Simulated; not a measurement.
# V2Cl6, PBEsol with spin-orbit coupling: a self-consistent calculation at fixed positions

Program: an electronic-structure code (development build), plane waves with its own PAW datasets. The cell is a known structure type with other elements put in, at an estimated volume. It was generated, and needn't be a real material.

## Input

Lengths are in Å, energies in eV and positions fractional. Keys for the starting density, mixing and convergence are left out.

```yaml
crystal:
  lattice:
    - [0.0, -3.33108413, 4.96661682]
    - [2.63562772, -2.03705148, -4.96661682]
    - [6.78459452, 0.0, 0.0]
  atoms:
    - { symbol: V, position: [0.6667, 0.3334, 0.9999], spin: 2, spin_axis: [1.0, 0.0, 0.0] }
    - { symbol: V, position: [0.3333, 0.6666, 0.0001], spin: 2, spin_axis: [1.0, 0.0, 0.0] }
    - { symbol: Cl, position: [0.59, 0.513, 0.231] }
    - { symbol: Cl, position: [0.256, 0.846, 0.231] }
    - { symbol: Cl, position: [0.923, 0.179, 0.231] }
    - { symbol: Cl, position: [0.41, 0.487, 0.769] }
    - { symbol: Cl, position: [0.744, 0.154, 0.769] }
    - { symbol: Cl, position: [0.077, 0.821, 0.769] }
kpoints:
  mp_grid: { grid: [4, 4, 3], shift: [0.0, 0.5, 0.0] }
magnetization:
  noncollinear: true
  spin_orbit: true
scf:
  occupations: { method: fermi_dirac }
hamiltonian:
  pseudopotentials: { kind: paw_fr }
  xc: pbesol
basis:
  ecutwfc: 420
```

## Result

- Free energy: -12145.4449 eV per cell, -1518.1806 eV per atom (its zero depends on the PAW datasets)
- Energy extrapolated to zero smearing: -12145.3329 eV per cell
- Valence electrons: 68
- k-points at the start of the run: 24
- Spin: spinor wavefunctions
- Total spin moment of the cell: about (4.0, 0.0, 0.0) μB

Electrons near each atom are the smooth valence density's integral over a sphere (radii in Å: V 1.40, Cl 1.28). The spheres may overlap, only waves up to 11 Å⁻¹ are summed, and the values aren't ionic charges. The spin moments are the program's own, under a smooth weight round each atom that overlaps its neighbours', so an atom can show some of a neighbour's spin and they needn't add up to the total.

| Atom | Electrons | Spin moment (x, y, z), μB |
|---|---|---|
| V 1 | 12.10 | 1.69, 0.00, 0.00 |
| V 2 | 12.10 | 1.69, 0.00, 0.00 |
| Cl 3 | 6.20 | 0.02, 0.00, 0.00 |
| Cl 4 | 6.20 | 0.02, 0.00, 0.00 |
| Cl 5 | 6.20 | 0.02, 0.00, 0.00 |
| Cl 6 | 6.20 | 0.02, 0.00, 0.00 |
| Cl 7 | 6.20 | 0.02, 0.00, 0.00 |
| Cl 8 | 6.20 | 0.02, 0.00, 0.00 |

Long-wave Fourier components of the smooth valence density, as its integral over the cell times exp(-iG·r), in electrons:

| h k l | d, Å | Re | Im |
|---|---|---|---|
| 0 0 1 | 5.840 | 26.5 | 0.00 |
| 1 0 0 | 4.967 | -10.6 | 0.00 |
| 1 -1 0 | 4.967 | -10.6 | 0.00 |
| 0 1 1 | 4.967 | -10.6 | 0.00 |
| 0 1 0 | 4.458 | -10.1 | 0.00 |
| 1 0 1 | 4.458 | -10.1 | 0.00 |
| 1 -1 -1 | 4.458 | -10.1 | 0.00 |
| 1 0 -1 | 3.345 | -8.75 | 0.00 |
| 1 -1 1 | 3.345 | -8.75 | 0.00 |
| 0 1 2 | 3.345 | -8.75 | 0.00 |
| 1 1 1 | 2.990 | 6.09 | 0.00 |
| 2 -1 0 | 2.990 | 6.09 | 0.00 |
| 1 -2 -1 | 2.990 | 6.09 | 0.00 |
| 0 0 2 | 2.920 | -3.13 | 0.00 |

This state isn't known to be the ground state.
